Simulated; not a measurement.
# C2Ca2O6, r2SCAN: a self-consistent calculation at fixed positions

Program: an electronic-structure code (development build), plane waves with its own PAW datasets. The cell matches entry 2310543 of the Crystallography Open Database, at 1.014 times its volume per atom.

## Input

Lengths are in Å, energies in eV and positions fractional. Keys for the starting density, mixing and convergence are left out.

```yaml
crystal:
  lattice:
    - [2.50677804, 1.44729139, 5.68286733]
    - [-2.50677804, 1.44729139, 5.68286733]
    - [0.0, -2.89458278, 5.68286733]
  atoms:
    - { symbol: C, position: [0.25, 0.25, 0.25] }
    - { symbol: C, position: [0.75, 0.75, 0.75] }
    - { symbol: Ca, position: [0.0, 0.0, 0.0] }
    - { symbol: Ca, position: [0.5, 0.5, 0.5] }
    - { symbol: O, position: [0.50708, 0.99292, 0.25] }
    - { symbol: O, position: [0.25, 0.50708, 0.99292] }
    - { symbol: O, position: [0.99292, 0.25, 0.50708] }
    - { symbol: O, position: [0.49292, 0.00708, 0.75] }
    - { symbol: O, position: [0.75, 0.49292, 0.00708] }
    - { symbol: O, position: [0.00708, 0.75, 0.49292] }
kpoints:
  mp_grid: { grid: [4, 4, 4], shift: [0.5, 0.5, 0.5] }
magnetization:
  spin_polarized: false
scf:
  occupations: { method: fermi_dirac }
  lower_state_search: "off"
hamiltonian:
  pseudopotentials: { kind: paw }
  xc: r2scan
basis:
  ecutwfc: 500
```

## Result

- Free energy: -7566.9145 eV per cell, -756.6915 eV per atom (its zero depends on the PAW datasets)
- Energy extrapolated to zero smearing: -7566.9145 eV per cell
- Valence electrons: 64
- k-points at the start of the run: 10
- Spin: not polarised

Electrons near each atom are the smooth valence density's integral over a sphere (radii in Å: C 1.06, Ca 1.40, O 0.95). The spheres may overlap, only waves up to 11 Å⁻¹ are summed, and the values aren't ionic charges.

| Atom | Electrons |
|---|---|
| C 1 | 5.92 |
| C 2 | 5.92 |
| Ca 3 | 8.50 |
| Ca 4 | 8.50 |
| O 5 | 6.00 |
| O 6 | 6.00 |
| O 7 | 6.00 |
| O 8 | 6.00 |
| O 9 | 6.00 |
| O 10 | 6.00 |

Long-wave Fourier components of the smooth valence density, as its integral over the cell times exp(-iG·r), in electrons:

| h k l | d, Å | Re | Im |
|---|---|---|---|
| 0 1 1 | 3.869 | -0.84 | 0.00 |
| 1 0 1 | 3.869 | -0.84 | 0.00 |
| 1 1 0 | 3.869 | -0.84 | 0.00 |
| 1 1 2 | 3.042 | 23.6 | 0.00 |
| 1 2 1 | 3.042 | 23.6 | 0.00 |
| 2 1 1 | 3.042 | 23.6 | 0.00 |
| 2 2 2 | 2.841 | -19.3 | 0.00 |
| 1 -1 0 | 2.507 | 4.00 | 0.00 |
| 0 1 -1 | 2.507 | 4.00 | 0.00 |
| 1 0 -1 | 2.507 | 4.00 | 0.00 |
| 0 2 1 | 2.294 | 15.1 | 0.00 |
| 2 0 1 | 2.294 | -15.1 | 0.00 |
| 0 1 2 | 2.294 | -15.1 | 0.00 |
| 1 0 2 | 2.294 | 15.1 | 0.00 |

This state isn't known to be the ground state.
